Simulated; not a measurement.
# O8V4, r2SCAN: a self-consistent calculation at fixed positions

Program: an electronic-structure code (development build), plane waves with its own PAW datasets. The cell is strained, with displaced atoms. It was generated, and needn't be a real material.

## Input

Lengths are in Å, energies in eV and positions fractional. Keys for the starting density, mixing and convergence are left out.

```yaml
crystal:
  lattice:
    - [4.67184557, 2.96439715, -0.00048007]
    - [4.6716809, -2.96413761, 0.00283574]
    - [0.02323529, 0.00260818, -4.66356614]
  atoms:
    - { symbol: O, position: [0.11761073, 0.12053883, 0.2227736] }
    - { symbol: O, position: [0.87348897, 0.87361673, 0.77372213] }
    - { symbol: V, position: [0.26409992, 0.73391775, 0.00046951] }
    - { symbol: V, position: [0.73546021, 0.25671275, 0.99646152] }
    - { symbol: V, position: [0.24299023, 0.2456143, 0.48527242] }
    - { symbol: V, position: [0.76693822, 0.75752619, 0.49914429] }
    - { symbol: O, position: [0.37166926, 0.89505233, 0.69576651] }
    - { symbol: O, position: [0.09301689, 0.63295212, 0.30825844] }
    - { symbol: O, position: [0.63379042, 0.09761149, 0.31088297] }
    - { symbol: O, position: [0.89828644, 0.37123334, 0.6985366] }
    - { symbol: O, position: [0.60558458, 0.61071426, 0.20291668] }
    - { symbol: O, position: [0.39808302, 0.38675673, 0.79202673] }
kpoints:
  mp_grid: { grid: [4, 4, 4], shift: [0.5, 0.5, 0.0] }
magnetization:
  spin_polarized: false
scf:
  occupations: { method: fermi_dirac, width: 0.0309 }
  lower_state_search: "off"
hamiltonian:
  pseudopotentials: { kind: paw }
  xc: r2scan
basis:
  ecutwfc: 500
```

## Result

- Free energy: -16224.7330 eV per cell, -1352.0611 eV per atom (its zero depends on the PAW datasets)
- Energy extrapolated to zero smearing: -16224.7243 eV per cell
- Valence electrons: 100
- k-points at the start of the run: 32
- Spin: not polarised

Electrons near each atom are the smooth valence density's integral over a sphere (radii in Å: O 0.95, V 1.40). The spheres may overlap, only waves up to 11 Å⁻¹ are summed, and the values aren't ionic charges.

| Atom | Electrons |
|---|---|
| O 1 | 5.74 |
| O 2 | 5.78 |
| V 3 | 12.70 |
| V 4 | 12.73 |
| V 5 | 13.18 |
| V 6 | 13.61 |
| O 7 | 5.68 |
| O 8 | 5.75 |
| O 9 | 5.73 |
| O 10 | 5.69 |
| O 11 | 5.70 |
| O 12 | 5.71 |

Long-wave Fourier components of the smooth valence density, as the integral over the cell of the density times exp(-iG·r), in electrons:

| h k l | d, Å | Re | Im |
|---|---|---|---|
| 1 0 0 | 5.006 | 0.32 | 0.63 |
| 0 1 0 | 5.006 | 0.05 | 0.31 |
| 1 1 0 | 4.672 | 0.10 | 1.40 |
| 0 0 1 | 4.664 | -2.71 | -0.56 |
| 1 0 1 | 3.418 | -4.92 | -0.64 |
| 0 1 1 | 3.415 | -3.38 | -0.49 |
| 0 1 -1 | 3.409 | -3.56 | 0.17 |
| 1 0 -1 | 3.406 | -3.83 | 0.51 |
| 1 1 1 | 3.308 | 35.1 | -0.02 |
| 1 1 -1 | 3.293 | 36.2 | -1.59 |
| 1 -1 0 | 2.964 | 0.53 | 0.01 |
| 2 1 0 | 2.757 | -8.44 | -0.10 |
| 1 2 0 | 2.757 | -6.11 | -0.16 |
| 2 0 0 | 2.503 | -23.5 | 0.96 |

This state isn't known to be the ground state.
